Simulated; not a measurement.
# SeO2Yb2, a composed functional: a self-consistent calculation at fixed positions

Program: an electronic-structure code (development build), plane waves with its own PAW datasets. The cell matches entry 2310838 of the Crystallography Open Database, at 1.020 times its volume per atom.

## Input

Lengths are in Å, energies in eV and positions fractional. Keys for the starting density, mixing and convergence are left out.

```yaml
crystal:
  lattice:
    - [1.892695, 3.278242, 0.0]
    - [-1.892695, 3.278242, 0.0]
    - [0.0, 0.0, 6.740428]
  atoms:
    - { symbol: Se, position: [0.0, 0.0, 0.0] }
    - { symbol: O, position: [0.3333, 0.3334, 0.62] }
    - { symbol: O, position: [0.6667, 0.6666, 0.38] }
    - { symbol: Yb, position: [0.3333, 0.3334, 0.29] }
    - { symbol: Yb, position: [0.6667, 0.6666, 0.71] }
kpoints:
  mp_grid: { grid: [6, 6, 3], shift: [0.0, 0.0, 0.0] }
magnetization:
  spin_polarized: false
scf:
  occupations: { method: fermi_dirac }
  lower_state_search: "off"
hamiltonian:
  pseudopotentials: { kind: paw }
  xc:
    exchange: { pbe: { weight: 1.0, kappa: 0.789, mu: 0.2366 } }
    correlation: lyp
basis:
  ecutwfc: 420
```

## Result

- Free energy: -34237.2710 eV per cell, -6847.4542 eV per atom (its zero depends on the PAW datasets)
- Energy extrapolated to zero smearing: -34237.0617 eV per cell
- Valence electrons: 76
- k-points at the start of the run: 34
- Spin: not polarised

Electrons near each atom are the smooth valence density's integral over a sphere (radii in Å: Se 1.40, O 0.95, Yb 1.40). The spheres may overlap, only waves up to 11 Å⁻¹ are summed, and the values aren't ionic charges.

| Atom | Electrons |
|---|---|
| Se 1 | 15.19 |
| O 2 | 5.73 |
| O 3 | 5.73 |
| Yb 4 | 22.15 |
| Yb 5 | 22.15 |

Long-wave Fourier components of the smooth valence density, as the integral over the cell of the density times exp(-iG·r), in electrons:

| h k l | d, Å | Re | Im |
|---|---|---|---|
| 0 0 1 | 6.740 | -4.48 | 0.00 |
| 0 0 2 | 3.370 | -18.2 | 0.00 |
| 0 1 0 | 3.278 | -10.5 | 0.00 |
| 1 0 0 | 3.278 | -10.5 | 0.00 |
| 1 1 0 | 3.278 | -10.5 | 0.00 |
| 0 1 1 | 2.948 | -3.62 | 0.00 |
| 0 1 -1 | 2.948 | 40.0 | 0.00 |
| 1 0 1 | 2.948 | -3.64 | 0.00 |
| 1 0 -1 | 2.948 | 40.0 | 0.00 |
| 1 1 1 | 2.948 | 40.0 | 0.00 |
| 1 1 -1 | 2.948 | -3.64 | 0.00 |
| 0 1 2 | 2.350 | 26.0 | 0.00 |
| 0 1 -2 | 2.350 | 15.9 | 0.00 |
| 1 0 2 | 2.350 | 26.0 | 0.00 |

This state isn't known to be the ground state.
